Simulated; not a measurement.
# HSiGaEu, r2SCAN: a self-consistent calculation at fixed positions

Program: an electronic-structure code (development build), plane waves with its own PAW datasets. The cell is a known structure type with other elements put in, then strained and with its atoms displaced. It was generated, and needn't be a real material.

## Input

Lengths are in Å, energies in eV and positions fractional. Keys for the starting density, mixing and convergence are left out.

```yaml
crystal:
  lattice:
    - [4.185799, -0.033513, 0.060538]
    - [-2.121923, 3.574037, 0.020882]
    - [0.070478, 0.068761, 5.070799]
  atoms:
    - { symbol: H, position: [0.665871, 0.364815, 0.855227] }
    - { symbol: Si, position: [0.345229, 0.671781, 0.431953] }
    - { symbol: Ga, position: [0.671703, 0.341758, 0.56974] }
    - { symbol: Eu, position: [0.032745, 0.997356, 0.983856] }
kpoints:
  mp_grid: { grid: [5, 5, 4], shift: [0.5, 0.5, 0.5] }
magnetization:
  spin_polarized: false
scf:
  occupations: { method: fermi_dirac }
  lower_state_search: standard
hamiltonian:
  pseudopotentials: { kind: paw }
  xc: r2scan
basis:
  ecutwfc: 500
```

## Result

- Free energy: -13219.4987 eV per cell, -3304.8747 eV per atom (its zero depends on the PAW datasets)
- Energy extrapolated to zero smearing: -13219.4196 eV per cell
- Valence electrons: 35
- k-points at the start of the run: 50
- Spin: not polarised

Electrons near each atom are the smooth valence density's integral over a sphere (radii in Å: H 0.66, Si 1.40, Ga 1.40, Eu 1.40). The spheres may overlap, only waves up to 11 Å⁻¹ are summed, and the values aren't ionic charges.

| Atom | Electrons |
|---|---|
| H 1 | 0.78 |
| Si 2 | 3.30 |
| Ga 3 | 12.50 |
| Eu 4 | 14.73 |

Long-wave Fourier components of the smooth valence density, as the integral over the cell of the density times exp(-iG·r), in electrons:

| h k l | d, Å | Re | Im |
|---|---|---|---|
| 0 0 1 | 5.068 | 1.32 | 5.71 |
| 1 -1 0 | 3.633 | 5.02 | -10.5 |
| 1 0 0 | 3.580 | 4.76 | 5.75 |
| 0 1 0 | 3.556 | 4.30 | -7.22 |
| 1 0 1 | 2.979 | 9.49 | -8.91 |
| 1 -1 1 | 2.967 | 18.1 | 3.00 |
| 0 1 1 | 2.950 | 18.1 | 4.62 |
| 1 -1 -1 | 2.938 | 8.92 | 4.68 |
| 0 1 -1 | 2.873 | 9.80 | 7.12 |
| 1 0 -1 | 2.872 | 17.0 | -7.03 |
| 0 0 2 | 2.534 | 13.5 | -3.69 |
| 1 0 2 | 2.107 | 8.88 | 6.26 |
| 2 -1 0 | 2.092 | 13.6 | -2.63 |
| 0 1 2 | 2.092 | -0.36 | 0.32 |

This state isn't known to be the ground state. Spin polarisation was switched off, and a magnetic state may lie much lower.
